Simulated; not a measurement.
# Lu10Tl6, PBE: a self-consistent calculation at fixed positions

Program: an electronic-structure code (development build), plane waves with its own PAW datasets. The cell is a slab in vacuum. It was generated, and needn't be a real material.

## Input

Lengths are in Å, energies in eV and positions fractional. Keys for the starting density, mixing and convergence are left out.

```yaml
crystal:
  lattice:
    - [10.970401, 0.0, 0.0]
    - [0.47878, -10.657852, 0.0]
    - [0.0, 0.0, 16.533408]
  atoms:
    - { symbol: Lu, position: [0.272912, 0.612628, 0.035478] }
    - { symbol: Lu, position: [0.436312, 0.121406, 0.152832] }
    - { symbol: Lu, position: [0.616707, 0.276491, 0.036796] }
    - { symbol: Lu, position: [0.110121, 0.463379, 0.140569] }
    - { symbol: Lu, position: [0.189917, 0.956023, 0.026318] }
    - { symbol: Lu, position: [0.948377, 0.955144, 0.191065] }
    - { symbol: Lu, position: [0.956991, 0.213671, 0.036131] }
    - { symbol: Lu, position: [0.706313, 0.956023, 0.032211] }
    - { symbol: Lu, position: [0.613806, 0.641179, 0.08815] }
    - { symbol: Lu, position: [0.932954, 0.698951, 0.025183] }
    - { symbol: Tl, position: [0.429517, 0.842578, 0.096443] }
    - { symbol: Tl, position: [0.389201, 0.388595, 0.128986] }
    - { symbol: Tl, position: [0.834489, 0.441062, 0.10207] }
    - { symbol: Tl, position: [0.127373, 0.747778, 0.187129] }
    - { symbol: Tl, position: [0.151727, 0.156598, 0.163326] }
    - { symbol: Tl, position: [0.721373, 0.137099, 0.178539] }
kpoints:
  mp_grid: { grid: [2, 2, 1], shift: [0.0, 0.5, 0.0] }
magnetization:
  spin_polarized: false
scf:
  occupations: { method: fermi_dirac }
  lower_state_search: "off"
hamiltonian:
  pseudopotentials: { kind: paw }
  xc: pbe
basis:
  ecutwfc: 420
```

## Result

- Free energy: -215976.1782 eV per cell, -13498.5111 eV per atom (its zero depends on the PAW datasets)
- Energy extrapolated to zero smearing: -215975.7492 eV per cell
- Valence electrons: 328
- k-points at the start of the run: 2
- Spin: not polarised

Electrons near each atom are the smooth valence density's integral over a sphere (radii in Å: Lu 1.40, Tl 1.40). The spheres may overlap, only waves up to 11 Å⁻¹ are summed, and the values aren't ionic charges.

| Atom | Electrons |
|---|---|
| Lu 1 | 22.77 |
| Lu 2 | 22.76 |
| Lu 3 | 22.76 |
| Lu 4 | 22.78 |
| Lu 5 | 22.67 |
| Lu 6 | 22.72 |
| Lu 7 | 22.72 |
| Lu 8 | 22.66 |
| Lu 9 | 22.66 |
| Lu 10 | 22.63 |
| Tl 11 | 11.41 |
| Tl 12 | 11.39 |
| Tl 13 | 11.40 |
| Tl 14 | 11.34 |
| Tl 15 | 11.38 |
| Tl 16 | 11.37 |

Long-wave Fourier components of the smooth valence density, as its integral over the cell times exp(-iG·r), in electrons:

| h k l | d, Å | Re | Im |
|---|---|---|---|
| 0 0 1 | 16.533 | 250 | -163 |
| 1 0 0 | 10.959 | 26.3 | -1.28 |
| 0 1 0 | 10.658 | 24.2 | -1.71 |
| 1 0 1 | 9.135 | 3.19 | -8.72 |
| 1 0 -1 | 9.135 | 22.7 | 19.6 |
| 0 1 1 | 8.958 | -2.34 | -11.1 |
| 0 1 -1 | 8.958 | 20.1 | 20.7 |
| 0 0 2 | 8.267 | 95.4 | -200 |
| 1 1 0 | 7.818 | 18.9 | 31.2 |
| 1 -1 0 | 7.475 | -12.8 | -0.51 |
| 1 1 1 | 7.068 | 36.8 | 12.4 |
| 1 1 -1 | 7.068 | -6.42 | 15.8 |
| 1 -1 1 | 6.811 | -16.2 | 1.44 |
| 1 -1 -1 | 6.811 | -15.1 | 2.40 |

This state isn't known to be the ground state.
